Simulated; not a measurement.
# PdHf2, r2SCAN: a self-consistent calculation at fixed positions

Program: an electronic-structure code (development build), plane waves with its own PAW datasets. The cell is strained, with displaced atoms. It was generated, and needn't be a real material.

## Input

Lengths are in Å, energies in eV and positions fractional. Keys for the starting density, mixing and convergence are left out.

```yaml
crystal:
  lattice:
    - [-0.040199, 3.285286, -0.020807]
    - [3.248339, -0.040199, 0.019572]
    - [1.570774, 1.65794, -5.583341]
  atoms:
    - { symbol: Pd, position: [0.040119, 0.994199, 0.994919] }
    - { symbol: Hf, position: [0.270705, 0.327014, 0.35618] }
    - { symbol: Hf, position: [0.671894, 0.672424, 0.653431] }
kpoints:
  mp_grid: { grid: [6, 6, 3], shift: [0.5, 0.5, 0.5] }
magnetization:
  spin_polarized: false
scf:
  occupations: { method: cold, width: 0.0223 }
  lower_state_search: "off"
hamiltonian:
  pseudopotentials: { kind: paw }
  xc: r2scan
basis:
  ecutwfc: 500
```

## Result

- Free energy: -38452.4815 eV per cell, -12817.4938 eV per atom (its zero depends on the PAW datasets)
- Energy extrapolated to zero smearing: -38452.4814 eV per cell
- Valence electrons: 70
- k-points at the start of the run: 54
- Spin: not polarised

Electrons near each atom are the smooth valence density's integral over a sphere (radii in Å: Pd 1.40, Hf 1.40). The spheres may overlap, only waves up to 11 Å⁻¹ are summed, and the values aren't ionic charges.

| Atom | Electrons |
|---|---|
| Pd 1 | 17.27 |
| Hf 2 | 24.10 |
| Hf 3 | 24.11 |

Long-wave Fourier components of the smooth valence density, as its integral over the cell times exp(-iG·r), in electrons:

| h k l | d, Å | Re | Im |
|---|---|---|---|
| 0 0 1 | 5.582 | -11.4 | 1.33 |
| 1 0 1 | 3.162 | -8.84 | -5.81 |
| 1 0 0 | 3.140 | 1.02 | -4.99 |
| 0 1 0 | 3.128 | -4.54 | 0.41 |
| 0 1 1 | 3.108 | -3.36 | 1.26 |
| 0 0 2 | 2.791 | 1.46 | 1.28 |
| 1 0 2 | 2.478 | 39.4 | 1.77 |
| 0 1 -1 | 2.461 | 39.2 | 0.99 |
| 1 0 -1 | 2.447 | 36.7 | 3.19 |
| 0 1 2 | 2.433 | 38.5 | -0.75 |
| 1 -1 0 | 2.338 | 36.3 | 2.39 |
| 1 1 1 | 2.281 | 35.9 | 2.56 |
| 1 -1 1 | 2.170 | -3.62 | -3.84 |
| 1 -1 -1 | 2.143 | -10.8 | -6.48 |

This state isn't known to be the ground state.
